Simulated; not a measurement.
# Ge4Ce2Ni2, PBE: a self-consistent calculation at fixed positions

Program: an electronic-structure code (development build), plane waves with its own PAW datasets. The cell is strained, with displaced atoms. It was generated, and needn't be a real material.

## Input

Lengths are in Å, energies in eV and positions fractional. Keys for the starting density, mixing and convergence are left out.

```yaml
crystal:
  lattice:
    - [4.355603, -0.016218, 0.036992]
    - [2.209852, -8.456765, 0.055851]
    - [-0.036654, 0.01873, -4.260407]
  atoms:
    - { symbol: Ge, position: [0.428751, 0.089753, 0.784781] }
    - { symbol: Ge, position: [0.535513, 0.938477, 0.231298] }
    - { symbol: Ce, position: [0.08228, 0.803847, 0.744609], spin: 1.0 }
    - { symbol: Ce, position: [0.920496, 0.209417, 0.247858], spin: 1.0 }
    - { symbol: Ge, position: [0.702225, 0.508057, 0.731321] }
    - { symbol: Ge, position: [0.27081, 0.469651, 0.201968] }
    - { symbol: Ni, position: [0.354509, 0.363473, 0.747932], spin: 2.0 }
    - { symbol: Ni, position: [0.658535, 0.662848, 0.264291], spin: 2.0 }
kpoints:
  mp_grid: { grid: [4, 2, 4], shift: [0.0, 0.0, 0.5] }
magnetization:
  spin_polarized: true
  magnetic_field: -28.85
scf:
  occupations: { method: fermi_dirac }
hamiltonian:
  pseudopotentials: { kind: paw }
  xc: pbe
basis:
  ecutwfc: 420
```

## Result

- Free energy: -42015.0239 eV per cell, -5251.8780 eV per atom (its zero depends on the PAW datasets)
- Energy extrapolated to zero smearing: -42014.8062 eV per cell
- Valence electrons: 116
- k-points at the start of the run: 16
- Spin: collinear
- Total spin moment of the cell: about -1.3 μB

Electrons near each atom are the smooth valence density's integral over a sphere (radii in Å: Ge 1.40, Ce 1.40, Ni 1.38). The spheres may overlap, only waves up to 11 Å⁻¹ are summed, and the values aren't ionic charges. The spin moments are the program's own, from other spheres that don't overlap.

| Atom | Electrons | Spin moment, μB |
|---|---|---|
| Ge 1 | 13.21 | 0.00 |
| Ge 2 | 13.21 | 0.00 |
| Ce 3 | 9.28 | -0.66 |
| Ce 4 | 9.34 | -0.54 |
| Ge 5 | 13.10 | 0.00 |
| Ge 6 | 13.17 | 0.00 |
| Ni 7 | 18.10 | 0.00 |
| Ni 8 | 17.68 | 0.03 |

Long-wave Fourier components of the smooth valence density, as its integral over the cell times exp(-iG·r), in electrons:

| h k l | d, Å | Re | Im |
|---|---|---|---|
| 0 1 0 | 8.448 | -17.0 | -2.49 |
| 0 0 1 | 4.260 | 4.14 | 0.28 |
| 1 1 0 | 4.225 | -20.0 | 0.48 |
| 0 2 0 | 4.224 | 13.7 | 3.28 |
| 1 0 0 | 4.210 | -31.6 | -2.19 |
| 0 1 -1 | 3.817 | -17.2 | 0.41 |
| 0 1 1 | 3.790 | 21.4 | -5.95 |
| 1 2 0 | 3.458 | 5.55 | -4.02 |
| 1 -1 0 | 3.433 | 19.4 | -1.61 |
| 1 1 -1 | 3.028 | 12.9 | -1.71 |
| 1 0 -1 | 3.016 | -16.9 | -3.63 |
| 0 2 -1 | 3.013 | 14.9 | -1.96 |
| 0 2 1 | 2.986 | -6.99 | 3.71 |
| 1 0 1 | 2.973 | 12.0 | -7.16 |

This state isn't known to be the ground state. An open f shell has many self-consistent states, and a run often ends in a higher one.
